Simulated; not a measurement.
# TaCuO2, a composed functional: a self-consistent calculation at fixed positions

Program: an electronic-structure code (development build), plane waves with its own PAW datasets. The cell is a known structure type with other elements put in, then strained and with its atoms displaced. It was generated, and needn't be a real material.

## Input

Lengths are in Å, energies in eV and positions fractional. Keys for the starting density, mixing and convergence are left out.

```yaml
crystal:
  lattice:
    - [3.002195, -0.054342, 0.001864]
    - [-1.548159, 2.640846, 0.0374]
    - [0.03483, -1.660405, 5.726133]
  atoms:
    - { symbol: Ta, position: [0.502057, 0.994639, 0.495996] }
    - { symbol: Cu, position: [0.003451, 0.981285, 0.993443] }
    - { symbol: O, position: [0.12327, 0.260954, 0.355793] }
    - { symbol: O, position: [0.910217, 0.781791, 0.644468] }
kpoints:
  mp_grid: { grid: [7, 7, 3], shift: [0.0, 0.5, 0.5] }
magnetization:
  spin_polarized: false
scf:
  occupations: { method: fermi_dirac }
  lower_state_search: "off"
hamiltonian:
  pseudopotentials: { kind: paw }
  xc: { exchange: { rpbe: 0.2, b88: 0.8 }, correlation: pbe }
basis:
  ecutwfc: 420
```

## Result

- Free energy: -17732.3783 eV per cell, -4433.0946 eV per atom (its zero depends on the PAW datasets)
- Energy extrapolated to zero smearing: -17732.3490 eV per cell
- Valence electrons: 44
- k-points at the start of the run: 74
- Spin: not polarised

Electrons near each atom are the smooth valence density's integral over a sphere (radii in Å: Ta 1.40, Cu 1.40, O 0.95). The spheres may overlap, only waves up to 11 Å⁻¹ are summed, and the values aren't ionic charges.

| Atom | Electrons |
|---|---|
| Ta 1 | 12.85 |
| Cu 2 | 18.44 |
| O 3 | 6.05 |
| O 4 | 6.04 |

Long-wave Fourier components of the smooth valence density, as its integral over the cell times exp(-iG·r), in electrons:

| h k l | d, Å | Re | Im |
|---|---|---|---|
| 0 0 1 | 5.750 | 0.34 | 0.46 |
| 0 0 2 | 2.875 | 18.5 | 1.49 |
| 1 -1 0 | 2.618 | 13.3 | -1.46 |
| 0 1 -1 | 2.571 | 13.9 | 0.18 |
| 1 0 0 | 2.540 | 14.2 | -0.88 |
| 0 1 0 | 2.520 | 19.0 | 1.68 |
| 1 -1 1 | 2.518 | 19.8 | -1.38 |
| 1 0 -1 | 2.446 | 18.1 | -1.02 |
| 1 -1 -1 | 2.267 | 9.56 | -2.79 |
| 1 0 1 | 2.218 | 9.78 | 1.03 |
| 0 1 -2 | 2.206 | 9.68 | 1.29 |
| 0 1 1 | 2.112 | 2.42 | 2.39 |
| 1 -1 2 | 2.085 | 2.19 | -0.84 |
| 1 0 -2 | 2.042 | 2.90 | -0.46 |

This state isn't known to be the ground state.
